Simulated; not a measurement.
# Tl4Cl2, PBE0: a self-consistent calculation at fixed positions

Program: an electronic-structure code (development build), plane waves with its own PAW datasets. The cell is a known structure type with other elements put in, at an estimated volume. It was generated, and needn't be a real material.

## Input

Lengths are in Å, energies in eV and positions fractional. Keys for the starting density, mixing and convergence are left out.

```yaml
crystal:
  lattice:
    - [1.921628, 3.328352, 0.0]
    - [-1.921628, 3.328352, 0.0]
    - [0.0, -2.218901, 13.787331]
  atoms:
    - { symbol: Tl, position: [0.29, 0.29, 0.87] }
    - { symbol: Tl, position: [0.71, 0.71, 0.13] }
    - { symbol: Tl, position: [0.123, 0.123, 0.369] }
    - { symbol: Tl, position: [0.877, 0.877, 0.631] }
    - { symbol: Cl, position: [0.417, 0.417, 0.251] }
    - { symbol: Cl, position: [0.583, 0.583, 0.749] }
kpoints:
  mp_grid: { grid: [3, 3, 1], shift: [0, 0, 0] }
magnetization:
  spin_polarized: false
scf:
  occupations: { method: gaussian, width: 0.0245 }
hamiltonian:
  pseudopotentials: { kind: paw }
  xc: pbe0
basis:
  ecutwfc: 420
```

## Result

The hybrid ran on the mesh above. Its free energy and density were then corrected to a 5×5×2 mesh, by adding the change that a PBE run showed between the two meshes.

- Free energy: -47939.4547 eV per cell, -7989.9091 eV per atom (its zero depends on the PAW datasets)
- Valence electrons: 66
- k-points at the start of the run: 4
- Spin: not polarised

Electrons near each atom are the smooth valence density's integral over a sphere (radii in Å: Tl 1.40, Cl 1.28). The spheres may overlap, only waves up to 11 Å⁻¹ are summed, and the values aren't ionic charges.

| Atom | Electrons |
|---|---|
| Tl 1 | 11.25 |
| Tl 2 | 11.25 |
| Tl 3 | 11.26 |
| Tl 4 | 11.26 |
| Cl 5 | 6.33 |
| Cl 6 | 6.33 |

Long-wave Fourier components of the smooth valence density, as its integral over the cell times exp(-iG·r), in electrons:

| h k l | d, Å | Re | Im |
|---|---|---|---|
| 0 0 1 | 13.787 | 0.04 | 0.00 |
| 0 0 2 | 6.894 | -15.2 | 0.00 |
| 0 0 3 | 4.596 | 0.41 | 0.00 |
| 0 0 4 | 3.447 | -23.1 | 0.00 |
| 0 1 0 | 3.318 | 0.28 | 0.00 |
| 1 0 0 | 3.318 | 0.28 | 0.00 |
| 1 1 -1 | 3.318 | 0.20 | 0.00 |
| 0 1 -1 | 3.286 | -8.91 | 0.00 |
| 1 0 -1 | 3.286 | -8.91 | 0.00 |
| 1 1 0 | 3.286 | -8.85 | 0.00 |
| 1 1 -2 | 3.168 | -10.5 | 0.00 |
| 0 1 1 | 3.168 | -10.5 | 0.00 |
| 1 0 1 | 3.168 | -10.5 | 0.00 |
| 1 1 1 | 3.088 | -17.9 | 0.00 |

This state isn't known to be the ground state.
